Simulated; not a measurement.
# SbCu2Se4Cd, a composed functional: a self-consistent calculation at fixed positions

Program: an electronic-structure code (development build), plane waves with its own PAW datasets. The cell is a known structure type with other elements put in, at an estimated volume. It was generated, and needn't be a real material.

## Input

Lengths are in Å, energies in eV and positions fractional. Keys for the starting density, mixing and convergence are left out.

```yaml
crystal:
  lattice:
    - [0.0, 5.837726, 0.0]
    - [5.837726, 0.0, 0.0]
    - [2.918863, 2.918863, -5.612726]
  atoms:
    - { symbol: Sb, position: [0.5, 0.5, 0.0] }
    - { symbol: Cu, position: [0.25, 0.75, 0.5] }
    - { symbol: Cu, position: [0.75, 0.25, 0.5] }
    - { symbol: Se, position: [0.4042, 0.4042, 0.7326] }
    - { symbol: Se, position: [0.5958, 0.1368, 0.2674] }
    - { symbol: Se, position: [0.8632, 0.8632, 0.7326] }
    - { symbol: Se, position: [0.1368, 0.5958, 0.2674] }
    - { symbol: Cd, position: [0.0, 0.0, 0.0] }
kpoints:
  mp_grid: { grid: [4, 4, 3], shift: [0.0, 0.0, 0.0] }
magnetization:
  spin_polarized: false
scf:
  occupations: { method: tetrahedron }
  lower_state_search: "off"
hamiltonian:
  pseudopotentials: { kind: paw }
  xc: { exchange: rpw86, correlation: lda }
basis:
  ecutwfc: 420
```

## Result

- Free energy: -50484.0414 eV per cell, -6310.5052 eV per atom (its zero depends on the PAW datasets)
- Valence electrons: 137
- k-points at the start of the run: 17
- Spin: not polarised

Electrons near each atom are the smooth valence density's integral over a sphere (radii in Å: Sb 1.40, Cu 1.40, Se 1.40, Cd 1.40). The spheres may overlap, only waves up to 11 Å⁻¹ are summed, and the values aren't ionic charges.

| Atom | Electrons |
|---|---|
| Sb 1 | 13.46 |
| Cu 2 | 18.58 |
| Cu 3 | 18.58 |
| Se 4 | 15.25 |
| Se 5 | 15.25 |
| Se 6 | 15.25 |
| Se 7 | 15.25 |
| Cd 8 | 18.75 |

Long-wave Fourier components of the smooth valence density, as its integral over the cell times exp(-iG·r), in electrons:

| h k l | d, Å | Re | Im |
|---|---|---|---|
| 0 0 1 | 5.613 | -11.1 | 0.00 |
| 0 1 0 | 5.179 | 0.35 | 0.00 |
| 0 1 1 | 5.179 | 0.36 | 0.00 |
| 1 0 0 | 5.179 | 0.35 | 0.00 |
| 1 0 1 | 5.179 | 0.36 | 0.00 |
| 1 1 1 | 4.128 | -5.12 | 0.00 |
| 1 -1 0 | 4.128 | -5.12 | 0.00 |
| 1 1 0 | 3.325 | 54.3 | 45.5 |
| 1 1 2 | 3.325 | 54.3 | -45.5 |
| 1 -1 1 | 3.325 | 54.3 | 45.5 |
| 1 -1 -1 | 3.325 | 54.3 | -45.5 |
| 0 1 2 | 3.150 | 9.47 | 0.00 |
| 0 1 -1 | 3.150 | 9.47 | 0.00 |
| 1 0 2 | 3.150 | 9.47 | 0.00 |

This state isn't known to be the ground state.
